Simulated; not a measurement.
# K2Se3Nb2, r2SCAN with spin-orbit coupling: a self-consistent calculation at fixed positions

Program: an electronic-structure code (development build), plane waves with its own PAW datasets. The cell is a crystal's, with a point defect. It was generated, and needn't be a real material.

## Input

Lengths are in Å, energies in eV and positions fractional. Keys for the starting density, mixing and convergence are left out.

```yaml
crystal:
  lattice:
    - [3.463507, -0.011316, 0.013223]
    - [-1.741553, 2.969683, -0.004621]
    - [0.064746, 0.011255, 17.422991]
  atoms:
    - { symbol: K, position: [0.985014, 0.987322, 0.999884] }
    - { symbol: K, position: [0.983596, 0.993657, 0.506818] }
    - { symbol: Se, position: [0.359906, 0.661244, 0.147932] }
    - { symbol: Se, position: [0.379086, 0.690866, 0.352599] }
    - { symbol: Se, position: [0.681986, 0.342427, 0.851745] }
    - { symbol: Nb, position: [0.008113, 0.985473, 0.25334], spin: 1, spin_axis: [0.00372, 0.00065, 0.99999] }
    - { symbol: Nb, position: [0.023278, 0.988244, 0.750932], spin: 1, spin_axis: [0.00372, 0.00065, 0.99999] }
kpoints:
  mp_grid: { grid: [6, 6, 1], shift: [0.5, 0.5, 0.5] }
magnetization:
  noncollinear: true
  spin_orbit: true
scf:
  occupations: { method: fermi_dirac }
hamiltonian:
  pseudopotentials: { kind: paw_fr }
  xc: r2scan
basis:
  ecutwfc: 500
```

## Result

- Free energy: -28629.3185 eV per cell, -4089.9026 eV per atom (its zero depends on the PAW datasets)
- Energy extrapolated to zero smearing: -28629.2881 eV per cell
- Valence electrons: 92
- k-points at the start of the run: 36
- Spin: spinor wavefunctions, with every site's spin moment under 0.01 μB

Electrons near each atom are the smooth valence density's integral over a sphere (radii in Å: K 1.40, Se 1.40, Nb 1.40). The spheres may overlap, only waves up to 11 Å⁻¹ are summed, and the values aren't ionic charges.

| Atom | Electrons |
|---|---|
| K 1 | 7.90 |
| K 2 | 7.86 |
| Se 3 | 15.15 |
| Se 4 | 15.21 |
| Se 5 | 15.19 |
| Nb 6 | 11.25 |
| Nb 7 | 11.01 |

Long-wave Fourier components of the smooth valence density, as its integral over the cell times exp(-iG·r), in electrons:

| h k l | d, Å | Re | Im |
|---|---|---|---|
| 0 0 1 | 17.423 | 9.21 | -12.2 |
| 0 0 2 | 8.711 | -20.6 | 14.5 |
| 0 0 3 | 5.808 | -12.9 | -4.28 |
| 0 0 4 | 4.356 | -2.23 | -9.08 |
| 0 0 5 | 3.485 | -0.90 | 13.1 |
| 1 -1 0 | 2.999 | 9.72 | 9.25 |
| 1 0 0 | 2.982 | 3.74 | -6.29 |
| 0 1 0 | 2.964 | 7.39 | 11.9 |
| 1 -1 1 | 2.958 | 21.0 | -4.25 |
| 1 -1 -1 | 2.953 | -27.0 | -7.00 |
| 1 0 1 | 2.943 | -21.9 | 13.5 |
| 1 0 -1 | 2.936 | 17.7 | -2.84 |
| 0 1 1 | 2.923 | 18.0 | -2.76 |
| 0 1 -1 | 2.921 | -27.1 | -8.76 |

This state isn't known to be the ground state.
